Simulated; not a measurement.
# Be4C2, PBE0: a self-consistent calculation at fixed positions

Program: an electronic-structure code (development build), plane waves with its own PAW datasets. The cell is a crystal's, with a point defect. It was generated, and needn't be a real material.

## Input

Lengths are in Å, energies in eV and positions fractional. Keys for the starting density, mixing and convergence are left out.

```yaml
crystal:
  lattice:
    - [-2.140094, -0.129283, 2.100549]
    - [2.220081, 0.041984, 2.180536]
    - [0.171267, 4.469737, -0.087299]
  atoms:
    - { symbol: Be, position: [0.001581, 0.478569, 0.231662] }
    - { symbol: Be, position: [0.486433, 0.012594, 0.745483] }
    - { symbol: Be, position: [0.001537, 0.498148, 0.754863] }
    - { symbol: C, position: [0.511132, 0.023231, 0.254153] }
    - { symbol: Be, position: [0.983614, 0.993279, 0.998706] }
    - { symbol: C, position: [0.49069, 0.488598, 0.482775] }
kpoints:
  mp_grid: { grid: [4, 4, 3], shift: [0, 0, 0] }
magnetization:
  spin_polarized: false
scf:
  occupations: { method: fermi_dirac }
hamiltonian:
  pseudopotentials: { kind: paw }
  xc: pbe0
basis:
  ecutwfc: 420
```

## Result

The hybrid ran on the mesh above. Its free energy and density were then corrected to a 6×6×4 mesh, by adding the change that a PBE run showed between the two meshes.

- Free energy: -867.7784 eV per cell, -144.6297 eV per atom (its zero depends on the PAW datasets)
- Valence electrons: 16
- k-points at the start of the run: 26
- Spin: not polarised

Electrons near each atom are the smooth valence density's integral over a sphere (radii in Å: Be 1.31, C 1.06). The spheres may overlap, only waves up to 11 Å⁻¹ are summed, and the values aren't ionic charges.

| Atom | Electrons |
|---|---|
| Be 1 | 2.99 |
| Be 2 | 2.71 |
| Be 3 | 2.98 |
| C 4 | 3.75 |
| Be 5 | 3.48 |
| C 6 | 3.99 |

Long-wave Fourier components of the smooth valence density, as its integral over the cell times exp(-iG·r), in electrons:

| h k l | d, Å | Re | Im |
|---|---|---|---|
| 0 0 1 | 4.457 | -1.71 | -2.15 |
| 0 1 0 | 3.111 | -0.03 | -0.66 |
| 1 0 0 | 2.990 | -3.00 | 0.05 |
| 1 0 -1 | 2.585 | 2.49 | -1.65 |
| 0 1 1 | 2.582 | 2.08 | -1.21 |
| 0 1 -1 | 2.521 | 2.56 | 1.51 |
| 1 0 1 | 2.393 | 2.25 | 1.80 |
| 0 0 2 | 2.228 | -0.26 | 0.30 |
| 1 -1 0 | 2.174 | -0.15 | -0.10 |
| 1 1 0 | 2.138 | -0.11 | 0.51 |
| 1 -1 -1 | 2.017 | -1.13 | -1.00 |
| 1 1 -1 | 1.960 | -1.29 | -1.11 |
| 1 1 1 | 1.897 | -0.77 | 0.68 |
| 1 -1 1 | 1.896 | -1.01 | 0.90 |

This state isn't known to be the ground state.
